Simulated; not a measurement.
# Sr4C2Se8, r2SCAN: a self-consistent calculation at fixed positions

Program: an electronic-structure code (development build), plane waves with its own PAW datasets. The cell is a known structure type with other elements put in, at an estimated volume. It was generated, and needn't be a real material.

## Input

Lengths are in Å, energies in eV and positions fractional. Keys for the starting density, mixing and convergence are left out.

```yaml
crystal:
  lattice:
    - [-9.937791, 0.0, 0.0]
    - [0.0, -5.135239, 3.607367]
    - [0.0, 5.135239, 3.607367]
  atoms:
    - { symbol: Sr, position: [0.0, 0.20747, 0.20747] }
    - { symbol: Sr, position: [0.5, 0.20747, 0.20747] }
    - { symbol: Sr, position: [0.75, 0.47938, 0.85786] }
    - { symbol: Sr, position: [0.25, 0.85786, 0.47938] }
    - { symbol: C, position: [0.75, 0.90394, 0.45694] }
    - { symbol: C, position: [0.25, 0.45694, 0.90394] }
    - { symbol: Se, position: [0.9438, 0.09856, 0.64564] }
    - { symbol: Se, position: [0.0562, 0.64564, 0.09856] }
    - { symbol: Se, position: [0.5562, 0.09856, 0.64564] }
    - { symbol: Se, position: [0.4438, 0.64564, 0.09856] }
    - { symbol: Se, position: [0.75, 0.5092, 0.3848] }
    - { symbol: Se, position: [0.25, 0.3848, 0.5092] }
    - { symbol: Se, position: [0.75, 0.9522, 0.0936] }
    - { symbol: Se, position: [0.25, 0.0936, 0.9522] }
kpoints:
  mp_grid: { grid: [2, 3, 3], shift: [0.0, 0.0, 0.0] }
magnetization:
  spin_polarized: false
scf:
  occupations: { method: gaussian, width: 0.106 }
  lower_state_search: "off"
hamiltonian:
  pseudopotentials: { kind: paw }
  xc: r2scan
basis:
  ecutwfc: 500
```

## Result

- Free energy: -58557.3372 eV per cell, -4182.6669 eV per atom (its zero depends on the PAW datasets)
- Energy extrapolated to zero smearing: -58557.3356 eV per cell
- Valence electrons: 176
- k-points at the start of the run: 8
- Spin: not polarised

Electrons near each atom are the smooth valence density's integral over a sphere (radii in Å: Sr 1.40, C 1.06, Se 1.40). The spheres may overlap, only waves up to 11 Å⁻¹ are summed, and the values aren't ionic charges.

| Atom | Electrons |
|---|---|
| Sr 1 | 8.09 |
| Sr 2 | 8.09 |
| Sr 3 | 8.06 |
| Sr 4 | 8.06 |
| C 5 | 3.13 |
| C 6 | 3.13 |
| Se 7 | 14.92 |
| Se 8 | 14.92 |
| Se 9 | 14.92 |
| Se 10 | 14.92 |
| Se 11 | 14.96 |
| Se 12 | 14.96 |
| Se 13 | 15.04 |
| Se 14 | 15.04 |

Long-wave Fourier components of the smooth valence density, as its integral over the cell times exp(-iG·r), in electrons:

| h k l | d, Å | Re | Im |
|---|---|---|---|
| 0 0 1 | 5.904 | 7.21 | -15.2 |
| 0 1 0 | 5.904 | 7.21 | -15.2 |
| 0 1 -1 | 5.135 | -17.8 | 0.00 |
| 1 0 1 | 5.076 | 4.69 | -5.95 |
| 1 0 -1 | 5.076 | -4.69 | -5.95 |
| 1 1 0 | 5.076 | -4.69 | 5.95 |
| 1 -1 0 | 5.076 | 4.69 | 5.95 |
| 2 0 0 | 4.969 | -19.2 | 0.00 |
| 1 1 -1 | 4.562 | -3.91 | 0.00 |
| 1 -1 1 | 4.562 | 3.91 | 0.00 |
| 2 0 1 | 3.802 | 8.98 | -1.12 |
| 2 0 -1 | 3.802 | 8.98 | 1.12 |
| 2 1 0 | 3.802 | 8.98 | -1.12 |
| 2 -1 0 | 3.802 | 8.98 | 1.12 |

This state isn't known to be the ground state.
